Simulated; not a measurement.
# YF2, PBE: a self-consistent calculation at fixed positions

Program: an electronic-structure code (development build), plane waves with its own PAW datasets. The cell is a known structure type with other elements put in, then strained and with its atoms displaced. It was generated, and needn't be a real material.

## Input

Lengths are in Å, energies in eV and positions fractional. Keys for the starting density, mixing and convergence are left out.

```yaml
crystal:
  lattice:
    - [0.002962, 2.794429, 2.796605]
    - [2.793757, 0.004781, 2.794786]
    - [2.793693, 2.792546, 0.004845]
  atoms:
    - { symbol: "Y", position: [0.001879, 0.986304, 0.982073] }
    - { symbol: F, position: [0.228631, 0.355113, 0.25505] }
    - { symbol: F, position: [0.757795, 0.722054, 0.724785] }
kpoints:
  mp_grid: { grid: [6, 6, 6], shift: [0.0, 0.0, 0.0] }
magnetization:
  spin_polarized: false
scf:
  occupations: { method: fermi_dirac, width: 0.1147 }
  lower_state_search: "off"
hamiltonian:
  pseudopotentials: { kind: paw }
  xc: pbe
basis:
  ecutwfc: 420
```

## Result

- Free energy: -5469.2387 eV per cell, -1823.0796 eV per atom (its zero depends on the PAW datasets)
- Energy extrapolated to zero smearing: -5469.1935 eV per cell
- Valence electrons: 25
- k-points at the start of the run: 112
- Spin: not polarised

Electrons near each atom are the smooth valence density's integral over a sphere (radii in Å: Y 1.40, F 0.96). The spheres may overlap, only waves up to 11 Å⁻¹ are summed, and the values aren't ionic charges.

| Atom | Electrons |
|---|---|
| Y 1 | 8.94 |
| F 2 | 6.77 |
| F 3 | 6.74 |

Long-wave Fourier components of the smooth valence density, as its integral over the cell times exp(-iG·r), in electrons:

| h k l | d, Å | Re | Im |
|---|---|---|---|
| 1 1 1 | 3.229 | 10.1 | 0.43 |
| 1 0 0 | 3.224 | 6.65 | -0.03 |
| 0 1 0 | 3.222 | 1.14 | 1.64 |
| 0 0 1 | 3.221 | 4.52 | 0.56 |
| 1 1 0 | 2.793 | -4.91 | 2.34 |
| 0 1 1 | 2.792 | -4.22 | 2.60 |
| 1 0 1 | 2.791 | -5.62 | -0.61 |
| 2 1 1 | 1.977 | 10.3 | -0.21 |
| 1 2 1 | 1.976 | 7.56 | -1.24 |
| 1 1 2 | 1.975 | 9.54 | 0.32 |
| 1 0 -1 | 1.974 | 10.5 | -0.50 |
| 1 -1 0 | 1.973 | 9.37 | 1.70 |
| 0 1 -1 | 1.972 | 9.93 | -2.36 |
| 2 2 1 | 1.686 | -2.32 | 1.91 |

This state isn't known to be the ground state.
